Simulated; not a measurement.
# Zn2V4O8, PBE: a self-consistent calculation at fixed positions

Program: an electronic-structure code (development build), plane waves with its own PAW datasets. The cell matches entry 9012331 of the Crystallography Open Database, at 1.002 times its volume per atom.

## Input

Lengths are in Å, energies in eV and positions fractional. Keys for the starting density, mixing and convergence are left out.

```yaml
crystal:
  lattice:
    - [0.0, 4.20657064, 4.20657064]
    - [4.20657064, 0.0, 4.20657064]
    - [4.20657064, 4.20657064, 0.0]
  atoms:
    - { symbol: Zn, position: [0.0, 0.0, 0.0] }
    - { symbol: Zn, position: [0.25, 0.25, 0.25] }
    - { symbol: V, position: [0.625, 0.625, 0.625] }
    - { symbol: V, position: [0.125, 0.625, 0.625] }
    - { symbol: V, position: [0.625, 0.625, 0.125] }
    - { symbol: V, position: [0.625, 0.125, 0.625] }
    - { symbol: O, position: [0.385, 0.385, 0.385] }
    - { symbol: O, position: [0.405, 0.865, 0.865] }
    - { symbol: O, position: [0.385, 0.385, 0.845] }
    - { symbol: O, position: [0.865, 0.405, 0.865] }
    - { symbol: O, position: [0.845, 0.385, 0.385] }
    - { symbol: O, position: [0.865, 0.865, 0.865] }
    - { symbol: O, position: [0.385, 0.845, 0.385] }
    - { symbol: O, position: [0.865, 0.865, 0.405] }
kpoints:
  mp_grid: { grid: [4, 4, 4], shift: [0.0, 0.0, 0.0] }
magnetization:
  spin_polarized: true
scf:
  occupations: { method: gaussian, width: 0.0178 }
hamiltonian:
  pseudopotentials: { kind: paw }
  xc: pbe
basis:
  ecutwfc: 420
```

## Result

- Free energy: -22835.9717 eV per cell, -1631.1408 eV per atom (its zero depends on the PAW datasets)
- Energy extrapolated to zero smearing: -22835.9709 eV per cell
- Valence electrons: 124
- k-points at the start of the run: 36 (the crystal's symmetry wasn't imposed)
- Spin: collinear
- Total spin moment of the cell: about 0.0 μB

Electrons near each atom are the smooth valence density's integral over a sphere (radii in Å: Zn 1.40, V 1.40, O 0.95). The spheres may overlap, only waves up to 11 Å⁻¹ are summed, and the values aren't ionic charges. The spin moments are the program's own, from other spheres that don't overlap.

| Atom | Electrons | Spin moment, μB |
|---|---|---|
| Zn 1 | 11.82 | 0.00 |
| Zn 2 | 11.82 | 0.00 |
| V 3 | 12.81 | -1.32 |
| V 4 | 12.81 | -1.32 |
| V 5 | 12.81 | 1.32 |
| V 6 | 12.81 | 1.32 |
| O 7 | 5.75 | -0.01 |
| O 8 | 5.75 | -0.01 |
| O 9 | 5.75 | 0.01 |
| O 10 | 5.75 | 0.01 |
| O 11 | 5.75 | -0.01 |
| O 12 | 5.75 | -0.01 |
| O 13 | 5.75 | 0.01 |
| O 14 | 5.75 | 0.01 |

Long-wave Fourier components of the smooth valence density, as its integral over the cell times exp(-iG·r), in electrons:

| h k l | d, Å | Re | Im |
|---|---|---|---|
| 0 0 1 | 4.857 | -7.71 | 7.71 |
| 0 1 0 | 4.857 | -7.71 | 7.71 |
| 1 0 0 | 4.857 | -7.71 | 7.71 |
| 1 1 1 | 4.857 | -7.71 | -7.71 |
| 0 1 -1 | 2.974 | 17.3 | 0.00 |
| 1 0 -1 | 2.974 | 17.3 | 0.00 |
| 1 1 2 | 2.974 | 17.3 | 0.00 |
| 1 2 1 | 2.974 | 17.3 | 0.00 |
| 1 -1 0 | 2.974 | 17.3 | 0.00 |
| 2 1 1 | 2.974 | 17.3 | 0.00 |
| 0 1 2 | 2.537 | 17.2 | 17.2 |
| 0 2 1 | 2.537 | 17.2 | 17.2 |
| 1 0 2 | 2.537 | 17.2 | 17.2 |
| 1 1 -1 | 2.537 | 17.2 | -17.2 |

This state isn't known to be the ground state.
